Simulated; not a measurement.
# Si2LiMo2, a composed functional +U: a self-consistent calculation at fixed positions

Program: an electronic-structure code (development build), plane waves with its own PAW datasets. The cell is a known structure type with other elements put in, at an estimated volume. It was generated, and needn't be a real material.

## Input

Lengths are in Å, energies in eV and positions fractional. Keys for the starting density, mixing and convergence are left out.

```yaml
crystal:
  lattice:
    - [0.0, 3.837769, 0.0]
    - [3.837769, 0.0, 0.0]
    - [1.918884, 1.918884, -4.807377]
  atoms:
    - { symbol: Si, position: [0.378, 0.378, 0.244] }
    - { symbol: Si, position: [0.622, 0.622, 0.756] }
    - { symbol: Li, position: [0.0, 0.0, 0.0] }
    - { symbol: Mo, position: [0.75, 0.25, 0.5] }
    - { symbol: Mo, position: [0.25, 0.75, 0.5] }
kpoints:
  mp_grid: { grid: [5, 5, 4], shift: [0.0, 0.0, 0.0] }
magnetization:
  spin_polarized: false
scf:
  occupations: { method: tetrahedron }
  lower_state_search: "off"
hamiltonian:
  pseudopotentials: { kind: paw }
  xc:
    exchange: { pbe: { weight: 1.0, kappa: 0.459, mu: 0.1203 } }
    correlation: lda
  hubbard:
    projectors: all-electron-ortho-atomic
    sites: [{ species: Mo, l: d, u_eff: 1.7 }]
basis:
  ecutwfc: 420
```

## Result

- Free energy: -11322.1436 eV per cell, -2264.4287 eV per atom (its zero depends on the PAW datasets)
- Valence electrons: 39
- k-points at the start of the run: 33
- Spin: not polarised

Electrons near each atom are the smooth valence density's integral over a sphere (radii in Å: Si 1.40, Li 1.40, Mo 1.40). The spheres may overlap, only waves up to 11 Å⁻¹ are summed, and the values aren't ionic charges.

| Atom | Electrons |
|---|---|
| Si 1 | 4.55 |
| Si 2 | 4.55 |
| Li 3 | 2.75 |
| Mo 4 | 13.46 |
| Mo 5 | 13.46 |

Eigenvalues of the Hubbard occupation matrices (for one spin):

- Mo 4 4d: 0.44 0.57 0.57 0.61 0.65
- Mo 5 4d: 0.44 0.57 0.57 0.61 0.65

Long-wave Fourier components of the smooth valence density, as its integral over the cell times exp(-iG·r), in electrons:

| h k l | d, Å | Re | Im |
|---|---|---|---|
| 0 0 1 | 4.807 | -19.4 | 0.00 |
| 0 1 0 | 3.564 | -0.40 | 0.00 |
| 0 1 1 | 3.564 | -0.40 | 0.00 |
| 1 0 0 | 3.564 | -0.40 | 0.00 |
| 1 0 1 | 3.564 | -0.40 | 0.00 |
| 1 1 1 | 2.714 | -10.5 | 0.00 |
| 1 -1 0 | 2.714 | -10.5 | 0.00 |
| 0 1 2 | 2.460 | 2.54 | 0.00 |
| 0 1 -1 | 2.460 | 2.54 | 0.00 |
| 1 0 2 | 2.460 | 2.54 | 0.00 |
| 1 0 -1 | 2.460 | 2.54 | 0.00 |
| 0 0 2 | 2.404 | 12.4 | 0.00 |
| 1 1 0 | 2.363 | 13.1 | 0.00 |
| 1 1 2 | 2.363 | 13.1 | 0.00 |

This state isn't known to be the ground state.
